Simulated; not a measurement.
# KPtSn3, a composed functional: a self-consistent calculation at fixed positions

Program: an electronic-structure code (development build), plane waves with its own PAW datasets. The cell is a known structure type with other elements put in, then strained and with its atoms displaced. It was generated, and needn't be a real material.

## Input

Lengths are in Å, energies in eV and positions fractional. Keys for the starting density, mixing and convergence are left out.

```yaml
crystal:
  lattice:
    - [0.038664, 4.705949, 0.010749]
    - [4.729526, 0.038664, -0.02668]
    - [2.415371, 2.359706, -5.712417]
  atoms:
    - { symbol: K, position: [0.990837, 0.979867, 0.020081] }
    - { symbol: Pt, position: [0.617128, 0.650842, 0.713921] }
    - { symbol: Sn, position: [0.778012, 0.252169, 0.451904] }
    - { symbol: Sn, position: [0.202584, 0.749383, 0.569215] }
    - { symbol: Sn, position: [0.358602, 0.453852, 0.14042] }
kpoints:
  mp_grid: { grid: [4, 4, 3], shift: [0.5, 0.5, 0.5] }
magnetization:
  spin_polarized: false
scf:
  occupations: { method: fermi_dirac, width: 0.1009 }
  lower_state_search: "off"
hamiltonian:
  pseudopotentials: { kind: paw }
  xc:
    exchange: { pbe: { weight: 1.0, kappa: 1.019, mu: 0.1274 } }
    correlation: lyp
basis:
  ecutwfc: 420
```

## Result

- Free energy: -31703.1615 eV per cell, -6340.6323 eV per atom (its zero depends on the PAW datasets)
- Energy extrapolated to zero smearing: -31703.1378 eV per cell
- Valence electrons: 69
- k-points at the start of the run: 24
- Spin: not polarised

Electrons near each atom are the smooth valence density's integral over a sphere (radii in Å: K 1.40, Pt 1.40, Sn 1.40). The spheres may overlap, only waves up to 11 Å⁻¹ are summed, and the values aren't ionic charges.

| Atom | Electrons |
|---|---|
| K 1 | 7.91 |
| Pt 2 | 17.27 |
| Sn 3 | 12.33 |
| Sn 4 | 12.44 |
| Sn 5 | 12.44 |

Long-wave Fourier components of the smooth valence density, as its integral over the cell times exp(-iG·r), in electrons:

| h k l | d, Å | Re | Im |
|---|---|---|---|
| 0 0 1 | 5.704 | -10.6 | 6.62 |
| 0 1 1 | 4.386 | -18.9 | -4.19 |
| 1 0 0 | 4.357 | -5.68 | 2.00 |
| 0 1 0 | 4.351 | -12.0 | 9.25 |
| 1 0 1 | 4.343 | -8.11 | -12.8 |
| 1 1 1 | 3.363 | 8.19 | 4.46 |
| 1 -1 0 | 3.308 | 7.09 | 5.97 |
| 0 1 2 | 2.980 | 24.4 | 0.85 |
| 1 0 -1 | 2.964 | 6.23 | -1.95 |
| 1 0 2 | 2.951 | 2.35 | 2.80 |
| 0 1 -1 | 2.947 | 17.5 | -1.73 |
| 1 1 2 | 2.903 | 21.8 | 4.14 |
| 1 1 0 | 2.891 | 21.8 | -1.40 |
| 1 -1 -1 | 2.876 | 18.2 | -0.62 |

This state isn't known to be the ground state.
